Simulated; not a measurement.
# DyBaI2F2, r2SCAN: a self-consistent calculation at fixed positions

Program: an electronic-structure code (development build), plane waves with its own PAW datasets. The cell is a crystal's, with a point defect. It was generated, and needn't be a real material.

## Input

Lengths are in Å, energies in eV and positions fractional. Keys for the starting density, mixing and convergence are left out.

```yaml
crystal:
  lattice:
    - [4.534645, -0.006089, 0.006318]
    - [-0.006089, 4.608778, 0.012693]
    - [0.010809, 0.021715, 7.80461]
  atoms:
    - { symbol: Dy, position: [0.268178, 0.24103, 0.167683] }
    - { symbol: Ba, position: [0.784846, 0.71946, 0.81445] }
    - { symbol: I, position: [0.235466, 0.312866, 0.659102] }
    - { symbol: I, position: [0.704429, 0.703233, 0.347158] }
    - { symbol: F, position: [0.67315, 0.206425, 0.002283] }
    - { symbol: F, position: [0.261085, 0.746774, 0.003697] }
kpoints:
  mp_grid: { grid: [4, 4, 3], shift: [0.5, 0.0, 0.0] }
magnetization:
  spin_polarized: false
scf:
  occupations: { method: cold, width: 0.0131 }
hamiltonian:
  pseudopotentials: { kind: paw }
  xc: r2scan
basis:
  ecutwfc: 500
```

## Result

- Free energy: -33264.3759 eV per cell, -5544.0626 eV per atom (its zero depends on the PAW datasets)
- Energy extrapolated to zero smearing: -33264.3747 eV per cell
- Valence electrons: 78
- k-points at the start of the run: 24
- Spin: not polarised

Electrons near each atom are the smooth valence density's integral over a sphere (radii in Å: Dy 1.40, Ba 1.40, I 1.40, F 0.96). The spheres may overlap, only waves up to 11 Å⁻¹ are summed, and the values aren't ionic charges.

| Atom | Electrons |
|---|---|
| Dy 1 | 17.81 |
| Ba 2 | 7.37 |
| I 3 | 15.22 |
| I 4 | 15.16 |
| F 5 | 6.73 |
| F 6 | 6.72 |

Long-wave Fourier components of the smooth valence density, as its integral over the cell times exp(-iG·r), in electrons:

| h k l | d, Å | Re | Im |
|---|---|---|---|
| 0 0 1 | 7.804 | 8.49 | -8.24 |
| 0 1 0 | 4.609 | -7.70 | -9.28 |
| 1 0 0 | 4.535 | -6.52 | -11.1 |
| 0 1 1 | 3.978 | 8.16 | -8.50 |
| 0 1 -1 | 3.959 | 4.33 | -3.02 |
| 1 0 1 | 3.926 | 0.29 | 0.18 |
| 1 0 -1 | 3.916 | -5.01 | -12.5 |
| 0 0 2 | 3.902 | -8.10 | -9.17 |
| 1 -1 0 | 3.237 | 25.7 | 0.47 |
| 1 1 0 | 3.228 | -26.6 | 1.89 |
| 1 -1 -1 | 2.992 | -9.40 | 3.82 |
| 1 1 1 | 2.989 | 5.50 | 12.0 |
| 1 -1 1 | 2.988 | -18.7 | -13.4 |
| 0 1 2 | 2.986 | -26.7 | 4.68 |

This state isn't known to be the ground state.
